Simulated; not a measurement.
# Lu4Y2, PBE: a self-consistent calculation at fixed positions

Program: an electronic-structure code (development build), plane waves with its own PAW datasets. The cell is a known structure type with other elements put in, at an estimated volume. It was generated, and needn't be a real material.

## Input

Lengths are in Å, energies in eV and positions fractional. Keys for the starting density, mixing and convergence are left out.

```yaml
crystal:
  lattice:
    - [0.0, 4.295761, 4.295761]
    - [4.295761, 0.0, 4.295761]
    - [4.295761, 4.295761, 0.0]
  atoms:
    - { symbol: Lu, position: [0.625, 0.625, 0.625] }
    - { symbol: Lu, position: [0.125, 0.625, 0.625] }
    - { symbol: Lu, position: [0.625, 0.625, 0.125] }
    - { symbol: Lu, position: [0.625, 0.125, 0.625] }
    - { symbol: "Y", position: [0.0, 0.0, 0.0] }
    - { symbol: "Y", position: [0.25, 0.25, 0.25] }
kpoints:
  mp_grid: { grid: [4, 4, 4], shift: [0.0, 0.0, 0.0] }
magnetization:
  spin_polarized: false
scf:
  occupations: { method: fermi_dirac }
  lower_state_search: "off"
hamiltonian:
  pseudopotentials: { kind: paw }
  xc: pbe
basis:
  ecutwfc: 420
```

## Result

- Free energy: -66624.8578 eV per cell, -11104.1430 eV per atom (its zero depends on the PAW datasets)
- Energy extrapolated to zero smearing: -66624.6616 eV per cell
- Valence electrons: 122
- k-points at the start of the run: 8
- Spin: not polarised

Electrons near each atom are the smooth valence density's integral over a sphere (radii in Å: Lu 1.40, Y 1.40). The spheres may overlap, only waves up to 11 Å⁻¹ are summed, and the values aren't ionic charges.

| Atom | Electrons |
|---|---|
| Lu 1 | 23.13 |
| Lu 2 | 23.13 |
| Lu 3 | 23.13 |
| Lu 4 | 23.13 |
| Y 5 | 8.85 |
| Y 6 | 8.85 |

Long-wave Fourier components of the smooth valence density, as its integral over the cell times exp(-iG·r), in electrons:

| h k l | d, Å | Re | Im |
|---|---|---|---|
| 0 0 1 | 4.960 | -22.1 | 22.1 |
| 0 1 0 | 4.960 | -22.1 | 22.1 |
| 1 0 0 | 4.960 | -22.1 | 22.1 |
| 1 1 1 | 4.960 | -22.1 | -22.1 |
| 0 1 -1 | 3.038 | 10.7 | 0.00 |
| 1 0 -1 | 3.038 | 10.7 | 0.00 |
| 1 1 2 | 3.038 | 10.7 | 0.00 |
| 1 2 1 | 3.038 | 10.7 | 0.00 |
| 1 -1 0 | 3.038 | 10.7 | 0.00 |
| 2 1 1 | 3.038 | 10.7 | 0.00 |
| 0 1 2 | 2.590 | 26.4 | 26.4 |
| 0 2 1 | 2.590 | 26.4 | 26.4 |
| 1 0 2 | 2.590 | 26.4 | 26.4 |
| 1 1 -1 | 2.590 | 26.4 | -26.4 |

This state isn't known to be the ground state.
